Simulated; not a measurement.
# Ag2As6, a composed functional: a self-consistent calculation at fixed positions

Program: an electronic-structure code (development build), plane waves with its own PAW datasets. The cell is a known structure type with other elements put in, at an estimated volume. It was generated, and needn't be a real material.

## Input

Lengths are in Å, energies in eV and positions fractional. Keys for the starting density, mixing and convergence are left out.

```yaml
crystal:
  lattice:
    - [5.401263, 0.0, 0.0]
    - [0.0, 5.401263, 0.0]
    - [0.0, 0.0, 5.401263]
  atoms:
    - { symbol: Ag, position: [0.0, 0.0, 0.0] }
    - { symbol: Ag, position: [0.5, 0.5, 0.5] }
    - { symbol: As, position: [0.25, 0.0, 0.5] }
    - { symbol: As, position: [0.5, 0.75, 0.0] }
    - { symbol: As, position: [0.75, 0.0, 0.5] }
    - { symbol: As, position: [0.5, 0.25, 0.0] }
    - { symbol: As, position: [0.0, 0.5, 0.75] }
    - { symbol: As, position: [0.0, 0.5, 0.25] }
kpoints:
  mp_grid: { grid: [2, 2, 2], shift: [0, 0, 0] }
magnetization:
  spin_polarized: false
scf:
  occupations: { method: gaussian, width: 0.0607 }
hamiltonian:
  pseudopotentials: { kind: paw }
  xc:
    exchange: hjs_pbesol
    correlation: pbesol
    exx: { coeff: 0.172, omega: 0.195 }
basis:
  ecutwfc: 420
```

## Result

The hybrid ran on the mesh above. Its free energy and density were then corrected to a 4×4×4 mesh, by adding the change that a PBEsol run showed between the two meshes.

- Free energy: -44002.5282 eV per cell, -5500.3160 eV per atom (its zero depends on the PAW datasets)
- Valence electrons: 128
- k-points at the start of the run: 4
- Spin: not polarised

Electrons near each atom are the smooth valence density's integral over a sphere (radii in Å: Ag 1.40, As 1.40). The spheres may overlap, only waves up to 11 Å⁻¹ are summed, and the values aren't ionic charges.

| Atom | Electrons |
|---|---|
| Ag 1 | 18.00 |
| Ag 2 | 18.00 |
| As 3 | 13.75 |
| As 4 | 13.75 |
| As 5 | 13.75 |
| As 6 | 13.75 |
| As 7 | 13.75 |
| As 8 | 13.75 |

Long-wave Fourier components of the smooth valence density, as its integral over the cell times exp(-iG·r), in electrons:

| h k l | d, Å | Re | Im |
|---|---|---|---|
| 0 1 1 | 3.819 | 6.30 | 0.00 |
| 0 1 -1 | 3.819 | 6.30 | 0.00 |
| 1 0 1 | 3.819 | 6.30 | 0.00 |
| 1 0 -1 | 3.819 | 6.30 | 0.00 |
| 1 1 0 | 3.819 | 6.30 | 0.00 |
| 1 -1 0 | 3.819 | 6.30 | 0.00 |
| 0 0 2 | 2.701 | 41.9 | 0.00 |
| 0 2 0 | 2.701 | 41.9 | 0.00 |
| 2 0 0 | 2.701 | 41.9 | 0.00 |
| 0 1 2 | 2.416 | 33.9 | 0.00 |
| 0 1 -2 | 2.416 | 33.9 | 0.00 |
| 0 2 1 | 2.416 | -33.9 | 0.00 |
| 0 2 -1 | 2.416 | -33.9 | 0.00 |
| 1 0 2 | 2.416 | -33.9 | 0.00 |

This state isn't known to be the ground state.
